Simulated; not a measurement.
# Co2Sb4, PBE: a self-consistent calculation at fixed positions

Program: an electronic-structure code (development build), plane waves with its own PAW datasets. The cell is a known structure type with other elements put in, then strained and with its atoms displaced. It was generated, and needn't be a real material.

## Input

Lengths are in Å, energies in eV and positions fractional. Keys for the starting density, mixing and convergence are left out.

```yaml
crystal:
  lattice:
    - [6.044191, 0.011145, -0.069586]
    - [0.012568, 6.808932, 0.159263]
    - [-0.037551, 0.076215, 3.255046]
  atoms:
    - { symbol: Co, position: [0.003408, 0.019349, 0.970558] }
    - { symbol: Co, position: [0.501331, 0.497475, 0.503038] }
    - { symbol: Sb, position: [0.202065, 0.370808, 0.058951] }
    - { symbol: Sb, position: [0.827863, 0.623989, 0.019155] }
    - { symbol: Sb, position: [0.627289, 0.144962, 0.516744] }
    - { symbol: Sb, position: [0.319324, 0.863832, 0.473421] }
kpoints:
  mp_grid: { grid: [3, 3, 6], shift: [0.5, 0.5, 0.0] }
magnetization:
  spin_polarized: false
scf:
  occupations: { method: fermi_dirac }
  lower_state_search: "off"
hamiltonian:
  pseudopotentials: { kind: paw }
  xc: pbe
basis:
  ecutwfc: 420
```

## Result

- Free energy: -36189.6268 eV per cell, -6031.6045 eV per atom (its zero depends on the PAW datasets)
- Energy extrapolated to zero smearing: -36189.5531 eV per cell
- Valence electrons: 94
- k-points at the start of the run: 28
- Spin: not polarised

Electrons near each atom are the smooth valence density's integral over a sphere (radii in Å: Co 1.39, Sb 1.40). The spheres may overlap, only waves up to 11 Å⁻¹ are summed, and the values aren't ionic charges.

| Atom | Electrons |
|---|---|
| Co 1 | 16.34 |
| Co 2 | 16.74 |
| Sb 3 | 13.14 |
| Sb 4 | 13.06 |
| Sb 5 | 13.13 |
| Sb 6 | 13.13 |

Long-wave Fourier components of the smooth valence density, as the integral over the cell of the density times exp(-iG·r), in electrons:

| h k l | d, Å | Re | Im |
|---|---|---|---|
| 0 1 0 | 6.803 | -1.85 | -2.95 |
| 1 0 0 | 6.043 | -4.52 | -3.55 |
| 1 1 0 | 4.528 | 14.4 | 0.55 |
| 1 -1 0 | 4.508 | 15.9 | -4.31 |
| 0 2 0 | 3.402 | 22.2 | -2.56 |
| 0 0 1 | 3.252 | -0.77 | -2.47 |
| 2 0 0 | 3.022 | 7.01 | -0.51 |
| 0 1 1 | 2.989 | 2.42 | 3.90 |
| 1 2 0 | 2.970 | 31.4 | -2.80 |
| 1 -2 0 | 2.959 | -28.3 | 2.60 |
| 1 0 -1 | 2.892 | 44.4 | 0.43 |
| 0 1 -1 | 2.882 | 1.52 | -5.23 |
| 1 0 1 | 2.836 | 36.0 | 1.64 |
| 2 1 0 | 2.766 | -15.4 | -6.72 |

This state isn't known to be the ground state. Spin polarisation was switched off, and a magnetic state may lie much lower.
